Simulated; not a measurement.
# Be6Ge3Bi2O4HoBr, PBE: a self-consistent calculation at fixed positions

Program: an electronic-structure code (development build), plane waves with its own PAW datasets. The cell is a stack of two films. It was generated, and needn't be a real material.

## Input

Lengths are in Å, energies in eV and positions fractional. Keys for the starting density, mixing and convergence are left out.

```yaml
crystal:
  lattice:
    - [3.77405, 0.001588, -0.001324]
    - [-0.93102, 3.567315, -0.005644]
    - [-0.00639, -0.030876, 18.111516]
  atoms:
    - { symbol: Be, position: [0.628921, 0.466118, 0.113824] }
    - { symbol: Be, position: [0.28725, 0.787563, 0.265594] }
    - { symbol: Be, position: [0.950755, 0.123181, 0.41608] }
    - { symbol: Be, position: [0.273873, 0.80191, 0.037162] }
    - { symbol: Be, position: [0.957905, 0.133211, 0.189823] }
    - { symbol: Be, position: [0.620944, 0.452478, 0.338325] }
    - { symbol: Ge, position: [0.938939, 0.123532, 0.074253] }
    - { symbol: Ge, position: [0.621238, 0.458278, 0.226766] }
    - { symbol: Ge, position: [0.274824, 0.798925, 0.377151] }
    - { symbol: Bi, position: [0.194349, 0.003465, 0.642701] }
    - { symbol: Bi, position: [0.197865, 0.010192, 0.937042] }
    - { symbol: O, position: [0.198619, 0.49479, 0.705705] }
    - { symbol: O, position: [0.700652, 0.027743, 0.709022] }
    - { symbol: O, position: [0.210594, 0.522844, 0.873856] }
    - { symbol: O, position: [0.715351, 0.020613, 0.870555] }
    - { symbol: Ho, position: [0.705874, 0.52944, 0.787552] }
    - { symbol: Br, position: [0.701898, 0.522268, 0.517019] }
kpoints:
  mp_grid: { grid: [5, 5, 1], shift: [0.0, 0.5, 0.0] }
magnetization:
  spin_polarized: false
scf:
  occupations: { method: fermi_dirac }
  lower_state_search: "off"
hamiltonian:
  pseudopotentials: { kind: paw }
  xc: pbe
basis:
  ecutwfc: 420
```

## Result

- Free energy: -54596.7260 eV per cell, -3211.5721 eV per atom (its zero depends on the PAW datasets)
- Energy extrapolated to zero smearing: -54596.3572 eV per cell
- Valence electrons: 136
- k-points at the start of the run: 13
- Spin: not polarised

Electrons near each atom are the smooth valence density's integral over a sphere (radii in Å: Be 1.31, Ge 1.40, Bi 1.40, O 0.95, Ho 1.40, Br 1.40). The spheres may overlap, only waves up to 11 Å⁻¹ are summed, and the values aren't ionic charges.

| Atom | Electrons |
|---|---|
| Be 1 | 2.24 |
| Be 2 | 2.29 |
| Be 3 | 1.79 |
| Be 4 | 2.57 |
| Be 5 | 2.21 |
| Be 6 | 2.20 |
| Ge 7 | 13.51 |
| Ge 8 | 13.63 |
| Ge 9 | 13.43 |
| Bi 10 | 12.85 |
| Bi 11 | 13.10 |
| O 12 | 5.72 |
| O 13 | 5.70 |
| O 14 | 5.70 |
| O 15 | 5.67 |
| Ho 16 | 19.03 |
| Br 17 | 6.08 |

Long-wave Fourier components of the smooth valence density, as its integral over the cell times exp(-iG·r), in electrons:

| h k l | d, Å | Re | Im |
|---|---|---|---|
| 0 0 1 | 18.111 | 13.2 | 20.4 |
| 0 0 2 | 9.056 | -20.7 | 8.17 |
| 0 0 3 | 6.037 | 4.47 | -7.60 |
| 0 0 4 | 4.528 | -7.09 | 3.78 |
| 1 0 0 | 3.652 | 1.60 | 1.56 |
| 0 0 5 | 3.622 | 1.39 | -7.18 |
| 1 0 -1 | 3.581 | 12.0 | 4.88 |
| 1 0 1 | 3.579 | 6.61 | 12.7 |
| 0 1 0 | 3.568 | 0.26 | 1.60 |
| 0 1 -1 | 3.503 | 6.25 | -13.7 |
| 0 1 1 | 3.498 | 5.06 | -12.9 |
| 1 0 -2 | 3.389 | 9.60 | -9.26 |
| 1 0 2 | 3.385 | 24.1 | -28.4 |
| 0 1 -2 | 3.323 | 45.2 | 5.07 |

This state isn't known to be the ground state.
